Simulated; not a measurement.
# Fe3O8ClPb4, r2SCAN: a self-consistent calculation at fixed positions

Program: an electronic-structure code (development build), plane waves with its own PAW datasets. The cell is strained, with displaced atoms. It was generated, and needn't be a real material.

## Input

Lengths are in Å, energies in eV and positions fractional. Keys for the starting density, mixing and convergence are left out.

```yaml
crystal:
  lattice:
    - [3.974175, -0.034831, -0.084187]
    - [-0.034831, 3.926055, 0.046806]
    - [-0.32918, 0.183017, 14.859147]
  atoms:
    - { symbol: Fe, position: [0.968927, 0.983526, 0.486469] }
    - { symbol: O, position: [0.021172, 0.490461, 0.499786] }
    - { symbol: O, position: [0.531549, 0.094569, 0.484562] }
    - { symbol: Cl, position: [0.949354, 0.962312, 0.999473] }
    - { symbol: Pb, position: [0.518308, 0.478806, 0.121683] }
    - { symbol: Pb, position: [0.498759, 0.525705, 0.912065] }
    - { symbol: Pb, position: [0.484973, 0.493947, 0.369725] }
    - { symbol: Pb, position: [0.447136, 0.483031, 0.628317] }
    - { symbol: Fe, position: [0.997797, 0.979921, 0.242613] }
    - { symbol: Fe, position: [0.995457, 0.027849, 0.748219] }
    - { symbol: O, position: [0.930125, 0.06936, 0.376015] }
    - { symbol: O, position: [0.005853, 0.934577, 0.635056] }
    - { symbol: O, position: [0.988413, 0.449237, 0.202184] }
    - { symbol: O, position: [0.514789, 0.047154, 0.212457] }
    - { symbol: O, position: [0.980118, 0.451061, 0.790666] }
    - { symbol: O, position: [0.485743, 0.998262, 0.799681] }
kpoints:
  mp_grid: { grid: [5, 5, 2], shift: [0.0, 0.5, 0.0] }
magnetization:
  spin_polarized: false
scf:
  occupations: { method: fermi_dirac }
  lower_state_search: "off"
hamiltonian:
  pseudopotentials: { kind: paw }
  xc: r2scan
total_charge: -1
basis:
  ecutwfc: 500
```

## Result

- Free energy: -66755.1618 eV per cell, -4172.1976 eV per atom (its zero depends on the PAW datasets)
- Energy extrapolated to zero smearing: -66754.9897 eV per cell
- Valence electrons: 160
- k-points at the start of the run: 26
- Spin: not polarised

Electrons near each atom are the smooth valence density's integral over a sphere (radii in Å: Fe 1.40, O 0.95, Cl 1.28, Pb 1.40). The spheres may overlap, only waves up to 11 Å⁻¹ are summed, and the values aren't ionic charges.

| Atom | Electrons |
|---|---|
| Fe 1 | 17.07 |
| O 2 | 5.67 |
| O 3 | 5.71 |
| Cl 4 | 6.29 |
| Pb 5 | 12.12 |
| Pb 6 | 11.88 |
| Pb 7 | 11.88 |
| Pb 8 | 11.80 |
| Fe 9 | 15.91 |
| Fe 10 | 16.51 |
| O 11 | 5.78 |
| O 12 | 5.71 |
| O 13 | 5.71 |
| O 14 | 5.70 |
| O 15 | 5.63 |
| O 16 | 5.57 |

Long-wave Fourier components of the smooth valence density, as its integral over the cell times exp(-iG·r), in electrons:

| h k l | d, Å | Re | Im |
|---|---|---|---|
| 0 0 1 | 14.846 | -19.2 | -4.02 |
| 0 0 2 | 7.423 | -13.0 | 1.05 |
| 0 0 3 | 4.949 | -19.5 | -2.79 |
| 1 0 0 | 3.971 | 15.6 | 4.91 |
| 0 1 0 | 3.925 | 14.3 | -7.14 |
| 1 0 -1 | 3.878 | -21.2 | -1.20 |
| 0 1 1 | 3.817 | -16.8 | 3.62 |
| 1 0 1 | 3.796 | -11.8 | 2.81 |
| 0 1 -1 | 3.772 | -12.9 | 2.94 |
| 0 0 4 | 3.711 | 18.1 | 15.9 |
| 1 0 -2 | 3.566 | -9.03 | 4.12 |
| 0 1 2 | 3.504 | -12.4 | 7.49 |
| 1 0 2 | 3.440 | -15.6 | 1.51 |
| 0 1 -2 | 3.436 | -13.5 | 0.46 |

This state isn't known to be the ground state.
